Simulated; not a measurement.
# F2S2Ho2, PBE: a self-consistent calculation at fixed positions

Program: an electronic-structure code (development build), plane waves with its own PAW datasets. The cell is strained, with displaced atoms. It was generated, and needn't be a real material.

## Input

Lengths are in Å, energies in eV and positions fractional. Keys for the starting density, mixing and convergence are left out.

```yaml
crystal:
  lattice:
    - [3.801143, -0.013181, 0.001368]
    - [-0.013181, 3.778303, -0.000587]
    - [0.002478, -0.001063, 6.85418]
  atoms:
    - { symbol: F, position: [0.725679, 0.264876, 0.987005] }
    - { symbol: F, position: [0.231509, 0.704402, 0.96924] }
    - { symbol: S, position: [0.374909, 0.27107, 0.664869] }
    - { symbol: S, position: [0.790021, 0.787568, 0.324765] }
    - { symbol: Ho, position: [0.219399, 0.269236, 0.174975] }
    - { symbol: Ho, position: [0.832147, 0.67572, 0.701487] }
kpoints:
  mp_grid: { grid: [5, 5, 3], shift: [0.0, 0.5, 0.5] }
magnetization:
  spin_polarized: false
scf:
  occupations: { method: fermi_dirac }
  lower_state_search: "off"
hamiltonian:
  pseudopotentials: { kind: paw }
  xc: pbe
basis:
  ecutwfc: 420
```

## Result

- Free energy: -26063.6724 eV per cell, -4343.9454 eV per atom (its zero depends on the PAW datasets)
- Energy extrapolated to zero smearing: -26063.0092 eV per cell
- Valence electrons: 68
- k-points at the start of the run: 38
- Spin: not polarised

Electrons near each atom are the smooth valence density's integral over a sphere (radii in Å: F 0.96, S 1.32, Ho 1.40). The spheres may overlap, only waves up to 11 Å⁻¹ are summed, and the values aren't ionic charges.

| Atom | Electrons |
|---|---|
| F 1 | 6.73 |
| F 2 | 6.74 |
| S 3 | 5.51 |
| S 4 | 5.42 |
| Ho 5 | 18.94 |
| Ho 6 | 19.10 |

Long-wave Fourier components of the smooth valence density, as its integral over the cell times exp(-iG·r), in electrons:

| h k l | d, Å | Re | Im |
|---|---|---|---|
| 0 0 1 | 6.854 | 11.1 | 2.84 |
| 1 0 0 | 3.801 | 8.74 | -0.74 |
| 0 1 0 | 3.778 | -10.8 | -1.76 |
| 0 0 2 | 3.427 | -13.0 | -17.5 |
| 1 0 1 | 3.325 | -19.7 | -8.67 |
| 1 0 -1 | 3.323 | 19.0 | -12.1 |
| 0 1 -1 | 3.309 | 19.1 | -4.39 |
| 0 1 1 | 3.308 | -21.3 | -16.5 |
| 1 -1 0 | 2.689 | 12.6 | -8.30 |
| 1 1 0 | 2.670 | -18.1 | 4.75 |
| 1 0 2 | 2.546 | -11.2 | -5.26 |
| 1 0 -2 | 2.544 | -0.96 | 1.79 |
| 0 1 -2 | 2.539 | 11.0 | -6.63 |
| 0 1 2 | 2.538 | -4.24 | 1.91 |

This state isn't known to be the ground state.
